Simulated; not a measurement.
# O2NaMn, PBE +U with spin-orbit coupling: a self-consistent calculation at fixed positions

Program: an electronic-structure code (development build), plane waves with its own PAW datasets. The cell matches entry 1527918 of the Crystallography Open Database, at 0.960 times its volume per atom.

## Input

Lengths are in Å, energies in eV and positions fractional. Keys for the starting density, mixing and convergence are left out.

```yaml
crystal:
  lattice:
    - [2.77733646, 1.41086719, 0.0]
    - [2.77733646, -1.41086719, 0.0]
    - [2.21520948, 0.0, -5.24412428]
  atoms:
    - { symbol: O, position: [0.278, 0.278, 0.205] }
    - { symbol: O, position: [0.722, 0.722, 0.795] }
    - { symbol: Na, position: [0.5, 0.5, 0.5] }
    - { symbol: Mn, position: [0.0, 0.0, 0.0], spin: 2.0, spin_axis: [0.38912, 0.0, -0.92119] }
kpoints:
  mp_grid: { grid: [7, 7, 4], shift: [0.0, 0.0, 0.5] }
magnetization:
  noncollinear: true
  spin_orbit: true
scf:
  occupations: { method: fermi_dirac, width: 0.0594 }
hamiltonian:
  pseudopotentials: { kind: paw_fr }
  xc: pbe
  hubbard:
    projectors: all-electron-ortho-atomic
    sites: [{ species: Mn, l: d, u_eff: 7.0 }]
basis:
  ecutwfc: 420
```

## Result

- Free energy: -6519.1943 eV per cell, -1629.7986 eV per atom (its zero depends on the PAW datasets)
- Valence electrons: 36
- Spin: spinor wavefunctions
- Total spin moment of the cell: about (3.3, 0.0, -2.3) μB

Electrons near each atom are the smooth valence density's integral over a sphere (radii in Å: O 0.95, Na 1.40, Mn 1.40). The spheres may overlap, only waves up to 11 Å⁻¹ are summed, and the values aren't ionic charges. The spin moments are the program's own, under a smooth weight round each atom that overlaps its neighbours', so an atom can show some of a neighbour's spin and they needn't add up to the total.

| Atom | Electrons | Spin moment (x, y, z), μB |
|---|---|---|
| O 1 | 5.76 | 0.31, 0.00, -0.21 |
| O 2 | 5.76 | 0.31, 0.00, -0.21 |
| Na 3 | 8.63 | 0.00, 0.00, 0.00 |
| Mn 4 | 15.03 | 3.06, 0.00, -2.10 |

Eigenvalues of the Hubbard occupation matrices (spin and orbital together):

- Mn 4 3d: 0.04 0.05 0.06 0.11 0.23 0.54 0.99 1.00 1.00 1.00

Long-wave Fourier components of the smooth valence density, as its integral over the cell times exp(-iG·r), in electrons:

| h k l | d, Å | Re | Im |
|---|---|---|---|
| 0 0 1 | 5.244 | 8.04 | 0.00 |
| 1 1 1 | 2.761 | 3.85 | 0.00 |
| 0 0 2 | 2.622 | 8.70 | 0.00 |
| 1 1 0 | 2.558 | 7.85 | 0.00 |
| 0 1 0 | 2.471 | 1.52 | 0.00 |
| 1 0 0 | 2.471 | 1.52 | 0.00 |
| 0 1 1 | 2.417 | 7.28 | 0.00 |
| 1 0 1 | 2.417 | 7.28 | 0.00 |
| 1 1 2 | 2.343 | 21.7 | 0.00 |
| 0 1 -1 | 2.089 | 19.2 | 0.00 |
| 1 0 -1 | 2.089 | 19.2 | 0.00 |
| 1 1 -1 | 2.011 | -1.41 | 0.00 |
| 0 1 2 | 1.995 | -0.12 | 0.00 |
| 1 0 2 | 1.995 | -0.12 | 0.00 |

This state isn't known to be the ground state.
